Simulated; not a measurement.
# Ti8O15C, r2SCAN: a self-consistent calculation at fixed positions

Program: an electronic-structure code (development build), plane waves with its own PAW datasets. The cell is a crystal's, with a point defect. It was generated, and needn't be a real material.

## Input

Lengths are in Å, energies in eV and positions fractional. Keys for the starting density, mixing and convergence are left out.

```yaml
crystal:
  lattice:
    - [4.65104051, 4.65104051, 0.0]
    - [-4.65104051, 4.65104051, 0.0]
    - [0.0, 0.0, 5.99984226]
  atoms:
    - { symbol: Ti, position: [0.0, 0.0, 0.0] }
    - { symbol: Ti, position: [0.0, 0.0, 0.5] }
    - { symbol: Ti, position: [0.5, 0.5, 0.0] }
    - { symbol: Ti, position: [0.5, 0.5, 0.5] }
    - { symbol: Ti, position: [0.5, 0.0, 0.25] }
    - { symbol: Ti, position: [0.5, 0.0, 0.75] }
    - { symbol: Ti, position: [0.0, 0.5, 0.25] }
    - { symbol: Ti, position: [0.0, 0.5, 0.75] }
    - { symbol: O, position: [0.304, 0.0, 0.0] }
    - { symbol: O, position: [0.304, 0.0, 0.5] }
    - { symbol: O, position: [0.804, 0.5, 0.0] }
    - { symbol: O, position: [0.804, 0.5, 0.5] }
    - { symbol: O, position: [0.696, 0.0, 0.0] }
    - { symbol: O, position: [0.696, 0.0, 0.5] }
    - { symbol: O, position: [0.196, 0.5, 0.0] }
    - { symbol: O, position: [0.196, 0.5, 0.5] }
    - { symbol: O, position: [0.5, 0.696, 0.25] }
    - { symbol: O, position: [0.5, 0.696, 0.75] }
    - { symbol: O, position: [0.0, 0.196, 0.25] }
    - { symbol: O, position: [0.0, 0.196, 0.75] }
    - { symbol: O, position: [0.5, 0.304, 0.25] }
    - { symbol: O, position: [0.5, 0.304, 0.75] }
    - { symbol: O, position: [0.0, 0.804, 0.25] }
    - { symbol: C, position: [0.0, 0.804, 0.75], spin: 2.0 }
kpoints:
  mp_grid: { grid: [3, 3, 3], shift: [0.5, 0.5, 0.0] }
magnetization:
  spin_polarized: true
scf:
  occupations: { method: gaussian, width: 0.0124 }
hamiltonian:
  pseudopotentials: { kind: paw }
  xc: r2scan
basis:
  ecutwfc: 500
```

## Result

- Free energy: -28846.7190 eV per cell, -1201.9466 eV per atom (its zero depends on the PAW datasets)
- Energy extrapolated to zero smearing: -28846.7190 eV per cell
- Valence electrons: 190
- k-points at the start of the run: 14 (the crystal's symmetry wasn't imposed)
- Spin: collinear
- Total spin moment of the cell: about 0.0 μB

Electrons near each atom are the smooth valence density's integral over a sphere (radii in Å: Ti 1.40, O 0.95, C 1.06). The spheres may overlap, only waves up to 11 Å⁻¹ are summed, and the values aren't ionic charges. The spin moments are the program's own, from other spheres that don't overlap.

| Atom | Electrons | Spin moment, μB |
|---|---|---|
| Ti 1 | 11.76 | 0.00 |
| Ti 2 | 11.76 | 0.00 |
| Ti 3 | 11.64 | 0.00 |
| Ti 4 | 11.64 | 0.00 |
| Ti 5 | 11.64 | 0.00 |
| Ti 6 | 11.65 | 0.00 |
| Ti 7 | 11.65 | 0.00 |
| Ti 8 | 11.77 | 0.00 |
| O 9 | 5.76 | 0.02 |
| O 10 | 5.76 | -0.02 |
| O 11 | 5.77 | -0.04 |
| O 12 | 5.77 | 0.04 |
| O 13 | 5.76 | -0.02 |
| O 14 | 5.76 | 0.02 |
| O 15 | 5.77 | 0.04 |
| O 16 | 5.77 | -0.04 |
| O 17 | 5.77 | 0.00 |
| O 18 | 5.77 | 0.00 |
| O 19 | 5.77 | 0.00 |
| O 20 | 5.77 | 0.00 |
| O 21 | 5.77 | 0.00 |
| O 22 | 5.77 | 0.00 |
| O 23 | 5.77 | 0.00 |
| C 24 | 3.76 | 0.00 |

Long-wave Fourier components of the smooth valence density, as its integral over the cell times exp(-iG·r), in electrons:

| h k l | d, Å | Re | Im |
|---|---|---|---|
| 1 0 0 | 6.578 | -1.95 | 0.00 |
| 0 1 0 | 6.578 | -0.69 | -2.00 |
| 0 0 1 | 6.000 | 0.00 | -2.10 |
| 1 -1 0 | 4.651 | -0.66 | 2.02 |
| 1 1 0 | 4.651 | -0.66 | -2.02 |
| 0 1 1 | 4.433 | 2.09 | -0.74 |
| 0 1 -1 | 4.433 | -2.09 | 0.74 |
| 1 0 1 | 4.433 | 0.00 | -2.10 |
| 1 0 -1 | 4.433 | 0.00 | 2.10 |
| 1 -1 1 | 3.676 | -2.03 | -0.74 |
| 1 -1 -1 | 3.676 | 2.03 | 0.74 |
| 1 1 1 | 3.676 | 2.03 | -0.74 |
| 1 1 -1 | 3.676 | -2.03 | 0.74 |
| 2 0 0 | 3.289 | 67.0 | 0.00 |

This state isn't known to be the ground state.
